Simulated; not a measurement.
# Ba3Mn2O8, a composed functional +U: a self-consistent calculation at fixed positions

Program: an electronic-structure code (development build), plane waves with its own PAW datasets. The cell matches entry 2008132 of the Crystallography Open Database, at 1.040 times its volume per atom.

## Input

Lengths are in Å, energies in eV and positions fractional. Keys for the starting density, mixing and convergence are left out.

```yaml
crystal:
  lattice:
    - [5.785998, 0.0, 0.0]
    - [-2.892999, 5.010833, 0.0]
    - [-2.892999, 1.670281, 7.242164]
  atoms:
    - { symbol: Ba, position: [0.0, 0.0, 0.0] }
    - { symbol: Mn, position: [0.40708, 0.59292, 0.22124] }
    - { symbol: Mn, position: [0.59292, 0.40708, 0.77876] }
    - { symbol: Ba, position: [0.20692, 0.79308, 0.62076] }
    - { symbol: Ba, position: [0.79308, 0.20692, 0.37924] }
    - { symbol: O, position: [0.72713, 0.75812, 0.69614] }
    - { symbol: O, position: [0.24188, 0.27287, 0.69614] }
    - { symbol: O, position: [0.72713, 0.27287, 0.69614] }
    - { symbol: O, position: [0.75812, 0.72713, 0.30386] }
    - { symbol: O, position: [0.27287, 0.24188, 0.30386] }
    - { symbol: O, position: [0.27287, 0.72713, 0.30386] }
    - { symbol: O, position: [0.32914, 0.67086, 0.98742] }
    - { symbol: O, position: [0.67086, 0.32914, 0.01258] }
kpoints:
  mp_grid: { grid: [4, 4, 3], shift: [0.0, 0.0, 0.0] }
magnetization:
  spin_polarized: false
scf:
  occupations: { method: fermi_dirac, width: 0.0853 }
  lower_state_search: "off"
hamiltonian:
  pseudopotentials: { kind: paw }
  xc: { exchange: r2scan, correlation: pbe }
  hubbard:
    projectors: all-electron-ortho-atomic
    sites: [{ species: Mn, l: d, u_eff: 4.57 }]
basis:
  ecutwfc: 500
```

## Result

- Free energy: -30247.3954 eV per cell, -2326.7227 eV per atom (its zero depends on the PAW datasets)
- Energy extrapolated to zero smearing: -30247.2152 eV per cell
- Valence electrons: 108
- k-points at the start of the run: 17
- Spin: not polarised

Electrons near each atom are the smooth valence density's integral over a sphere (radii in Å: Ba 1.40, Mn 1.40, O 0.95). The spheres may overlap, only waves up to 11 Å⁻¹ are summed, and the values aren't ionic charges.

| Atom | Electrons |
|---|---|
| Ba 1 | 7.33 |
| Mn 2 | 16.94 |
| Mn 3 | 16.94 |
| Ba 4 | 7.34 |
| Ba 5 | 7.34 |
| O 6 | 5.70 |
| O 7 | 5.70 |
| O 8 | 5.70 |
| O 9 | 5.70 |
| O 10 | 5.70 |
| O 11 | 5.70 |
| O 12 | 5.69 |
| O 13 | 5.69 |

Eigenvalues of the Hubbard occupation matrices (for one spin):

- Mn 2 3d: 0.36 0.36 0.36 0.75 0.76
- Mn 3 3d: 0.36 0.36 0.36 0.75 0.76

Long-wave Fourier components of the smooth valence density, as its integral over the cell times exp(-iG·r), in electrons:

| h k l | d, Å | Re | Im |
|---|---|---|---|
| 0 0 1 | 7.242 | 1.33 | 0.00 |
| 0 1 0 | 4.883 | -19.1 | 0.00 |
| 1 0 0 | 4.883 | -19.1 | 0.00 |
| 1 -1 -1 | 4.883 | -19.1 | 0.00 |
| 0 1 1 | 4.550 | 10.4 | 0.00 |
| 1 0 -1 | 4.550 | 10.4 | 0.00 |
| 1 -1 0 | 4.550 | 10.4 | 0.00 |
| 0 1 -1 | 3.683 | -19.2 | 0.00 |
| 1 0 1 | 3.683 | -19.2 | 0.00 |
| 1 -1 -2 | 3.683 | -19.2 | 0.00 |
| 0 0 2 | 3.621 | -29.5 | 0.00 |
| 0 1 2 | 3.283 | 22.6 | 0.00 |
| 1 0 -2 | 3.283 | 22.6 | 0.00 |
| 1 -1 1 | 3.283 | 22.6 | 0.00 |

A later search on this cell and these settings reached a state 29 meV per atom lower, so the state above isn't the ground state.
